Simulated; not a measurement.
# KF, r2SCAN: a self-consistent calculation at fixed positions

Program: an electronic-structure code (development build), plane waves with its own PAW datasets. The cell matches entry 1010978 of the Crystallography Open Database, at 0.963 times its volume per atom.

## Input

Lengths are in Å, energies in eV and positions fractional. Keys for the starting density, mixing and convergence are left out.

```yaml
crystal:
  lattice:
    - [0.0, 2.63826413, 2.63826413]
    - [2.63826413, 0.0, 2.63826413]
    - [2.63826413, 2.63826413, 0.0]
  atoms:
    - { symbol: K, position: [0.0, 0.0, 0.0] }
    - { symbol: F, position: [0.5, 0.5, 0.5] }
kpoints:
  mp_grid: { grid: [6, 6, 6], shift: [0.0, 0.0, 0.0] }
magnetization:
  spin_polarized: false
scf:
  occupations: { method: fermi_dirac }
  lower_state_search: "off"
hamiltonian:
  pseudopotentials: { kind: paw }
  xc: r2scan
basis:
  ecutwfc: 500
```

## Result

- Free energy: -2355.1893 eV per cell, -1177.5947 eV per atom (its zero depends on the PAW datasets)
- Energy extrapolated to zero smearing: -2355.1893 eV per cell
- Valence electrons: 16
- k-points at the start of the run: 16
- Spin: not polarised

Electrons near each atom are the smooth valence density's integral over a sphere (radii in Å: K 1.40, F 0.96). The spheres may overlap, only waves up to 11 Å⁻¹ are summed, and the values aren't ionic charges.

| Atom | Electrons |
|---|---|
| K 1 | 7.88 |
| F 2 | 6.73 |

Long-wave Fourier components of the smooth valence density, as its integral over the cell times exp(-iG·r), in electrons:

| h k l | d, Å | Re | Im |
|---|---|---|---|
| 0 1 0 | 3.046 | -0.51 | 0.00 |
| 1 0 0 | 3.046 | -0.51 | 0.00 |
| 1 1 1 | 3.046 | -0.51 | 0.00 |
| 0 0 1 | 3.046 | -0.51 | 0.00 |
| 0 1 1 | 2.638 | 9.65 | 0.00 |
| 1 0 1 | 2.638 | 9.65 | 0.00 |
| 1 1 0 | 2.638 | 9.65 | 0.00 |
| 1 2 1 | 1.865 | 6.20 | 0.00 |
| 1 -1 0 | 1.865 | 6.20 | 0.00 |
| 2 1 1 | 1.865 | 6.20 | 0.00 |
| 0 1 -1 | 1.865 | 6.20 | 0.00 |
| 1 0 -1 | 1.865 | 6.20 | 0.00 |
| 1 1 2 | 1.865 | 6.20 | 0.00 |
| 0 2 1 | 1.591 | -1.23 | 0.00 |

This state isn't known to be the ground state.
